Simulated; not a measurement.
# Rb2Gd2Zn2S6, a composed functional: a self-consistent calculation at fixed positions

Program: an electronic-structure code (development build), plane waves with its own PAW datasets. The cell is a known structure type with other elements put in, then strained and with its atoms displaced. It was generated, and needn't be a real material.

## Input

Lengths are in Å, energies in eV and positions fractional. Keys for the starting density, mixing and convergence are left out.

```yaml
crystal:
  lattice:
    - [4.143493, 0.00277, 0.078006]
    - [2.066508, -7.300322, 0.109023]
    - [-0.206016, 0.097791, -10.268134]
  atoms:
    - { symbol: Rb, position: [0.768645, 0.489298, 0.759927] }
    - { symbol: Rb, position: [0.248757, 0.461486, 0.253384] }
    - { symbol: Gd, position: [0.006842, 0.992713, 0.993099] }
    - { symbol: Gd, position: [0.961769, 0.005744, 0.504151] }
    - { symbol: Zn, position: [0.468757, 0.074843, 0.754905] }
    - { symbol: Zn, position: [0.570781, 0.904377, 0.245814] }
    - { symbol: S, position: [0.371717, 0.247133, 0.94074] }
    - { symbol: S, position: [0.596621, 0.754904, 0.442645] }
    - { symbol: S, position: [0.598024, 0.753396, 0.070858] }
    - { symbol: S, position: [0.37475, 0.239226, 0.572257] }
    - { symbol: S, position: [0.037541, 0.883294, 0.753508] }
    - { symbol: S, position: [0.934929, 0.100166, 0.241719] }
kpoints:
  mp_grid: { grid: [5, 3, 2], shift: [0.5, 0.0, 0.5] }
magnetization:
  spin_polarized: false
scf:
  occupations: { method: fermi_dirac, width: 0.0338 }
  lower_state_search: "off"
hamiltonian:
  pseudopotentials: { kind: paw }
  xc: { exchange: rpbe, correlation: lda }
basis:
  ecutwfc: 420
```

## Result

- Free energy: -37719.4271 eV per cell, -3143.2856 eV per atom (its zero depends on the PAW datasets)
- Energy extrapolated to zero smearing: -37719.3961 eV per cell
- Valence electrons: 114
- k-points at the start of the run: 15
- Spin: not polarised

Electrons near each atom are the smooth valence density's integral over a sphere (radii in Å: Rb 1.40, Gd 1.40, Zn 1.40, S 1.32). The spheres may overlap, only waves up to 11 Å⁻¹ are summed, and the values aren't ionic charges.

| Atom | Electrons |
|---|---|
| Rb 1 | 7.49 |
| Rb 2 | 7.47 |
| Gd 3 | 15.88 |
| Gd 4 | 15.84 |
| Zn 5 | 11.52 |
| Zn 6 | 11.61 |
| S 7 | 5.44 |
| S 8 | 5.39 |
| S 9 | 5.54 |
| S 10 | 5.48 |
| S 11 | 5.51 |
| S 12 | 5.48 |

Long-wave Fourier components of the smooth valence density, as its integral over the cell times exp(-iG·r), in electrons:

| h k l | d, Å | Re | Im |
|---|---|---|---|
| 0 0 1 | 10.261 | 1.40 | 1.25 |
| 0 1 0 | 7.301 | 45.0 | -0.49 |
| 0 1 -1 | 6.003 | -11.1 | -0.51 |
| 0 1 1 | 5.896 | 11.6 | 2.12 |
| 0 0 2 | 5.130 | -1.35 | 0.33 |
| 0 1 -2 | 4.236 | 14.9 | 1.40 |
| 0 1 2 | 4.160 | 15.2 | -0.11 |
| 1 0 0 | 3.986 | 3.37 | 4.26 |
| 1 1 0 | 3.982 | 1.76 | 3.53 |
| 1 1 -1 | 3.767 | 0.62 | -3.91 |
| 1 0 -1 | 3.757 | -1.16 | -4.31 |
| 1 0 1 | 3.676 | 1.56 | -1.88 |
| 1 1 1 | 3.660 | -0.46 | -1.36 |
| 0 2 0 | 3.650 | 29.9 | 4.37 |

This state isn't known to be the ground state.
